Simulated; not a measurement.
# Cl7Ni4, r2SCAN: a self-consistent calculation at fixed positions

Program: an electronic-structure code (development build), plane waves with its own PAW datasets. The cell is a crystal's, with a point defect. It was generated, and needn't be a real material.

## Input

Lengths are in Å, energies in eV and positions fractional. Keys for the starting density, mixing and convergence are left out.

```yaml
crystal:
  lattice:
    - [5.801323, -0.002641, 0.011248]
    - [-0.002641, 5.764489, -0.016014]
    - [0.011248, -0.016014, 5.79209]
  atoms:
    - { symbol: Cl, position: [0.368219, 0.399384, 0.361344] }
    - { symbol: Cl, position: [0.887945, 0.118022, 0.609685] }
    - { symbol: Cl, position: [0.609233, 0.873802, 0.098488] }
    - { symbol: Cl, position: [0.634908, 0.633031, 0.62633] }
    - { symbol: Cl, position: [0.897437, 0.389359, 0.135871] }
    - { symbol: Cl, position: [0.12041, 0.898633, 0.40419] }
    - { symbol: Cl, position: [0.399881, 0.127395, 0.893375] }
    - { symbol: Ni, position: [0.0349, 0.006528, 0.009155] }
    - { symbol: Ni, position: [0.480638, 0.985621, 0.498139] }
    - { symbol: Ni, position: [0.510223, 0.507614, 0.998213] }
    - { symbol: Ni, position: [0.012928, 0.519738, 0.51727] }
kpoints:
  mp_grid: { grid: [3, 3, 3], shift: [0.5, 0.5, 0.5] }
magnetization:
  spin_polarized: false
scf:
  occupations: { method: cold, width: 0.0346 }
  lower_state_search: "off"
hamiltonian:
  pseudopotentials: { kind: paw }
  xc: r2scan
total_charge: 1
basis:
  ecutwfc: 500
```

## Result

- Free energy: -30973.1628 eV per cell, -2815.7421 eV per atom (its zero depends on the PAW datasets)
- Energy extrapolated to zero smearing: -30973.1615 eV per cell
- Valence electrons: 120
- k-points at the start of the run: 14
- Spin: not polarised

Electrons near each atom are the smooth valence density's integral over a sphere (radii in Å: Cl 1.28, Ni 1.38). The spheres may overlap, only waves up to 11 Å⁻¹ are summed, and the values aren't ionic charges.

| Atom | Electrons |
|---|---|
| Cl 1 | 6.24 |
| Cl 2 | 6.24 |
| Cl 3 | 6.26 |
| Cl 4 | 6.25 |
| Cl 5 | 6.18 |
| Cl 6 | 6.32 |
| Cl 7 | 6.28 |
| Ni 8 | 17.13 |
| Ni 9 | 17.35 |
| Ni 10 | 17.35 |
| Ni 11 | 17.25 |

Long-wave Fourier components of the smooth valence density, as its integral over the cell times exp(-iG·r), in electrons:

| h k l | d, Å | Re | Im |
|---|---|---|---|
| 1 0 0 | 5.801 | -3.94 | -2.19 |
| 0 0 1 | 5.792 | -3.85 | -3.27 |
| 0 1 0 | 5.764 | 3.87 | 0.23 |
| 1 0 1 | 4.107 | -8.57 | 1.18 |
| 0 1 -1 | 4.097 | 1.13 | -6.46 |
| 1 0 -1 | 4.091 | -1.50 | 4.77 |
| 1 -1 0 | 4.091 | 4.81 | -2.83 |
| 1 1 0 | 4.087 | -1.12 | -10.9 |
| 0 1 1 | 4.074 | 2.06 | -4.76 |
| 1 -1 1 | 3.352 | 47.6 | -1.00 |
| 1 1 -1 | 3.341 | 40.8 | -4.99 |
| 1 1 1 | 3.338 | 43.9 | -8.59 |
| 1 -1 -1 | 3.331 | 46.1 | -2.37 |
| 2 0 0 | 2.901 | 53.8 | -3.21 |

This state isn't known to be the ground state.
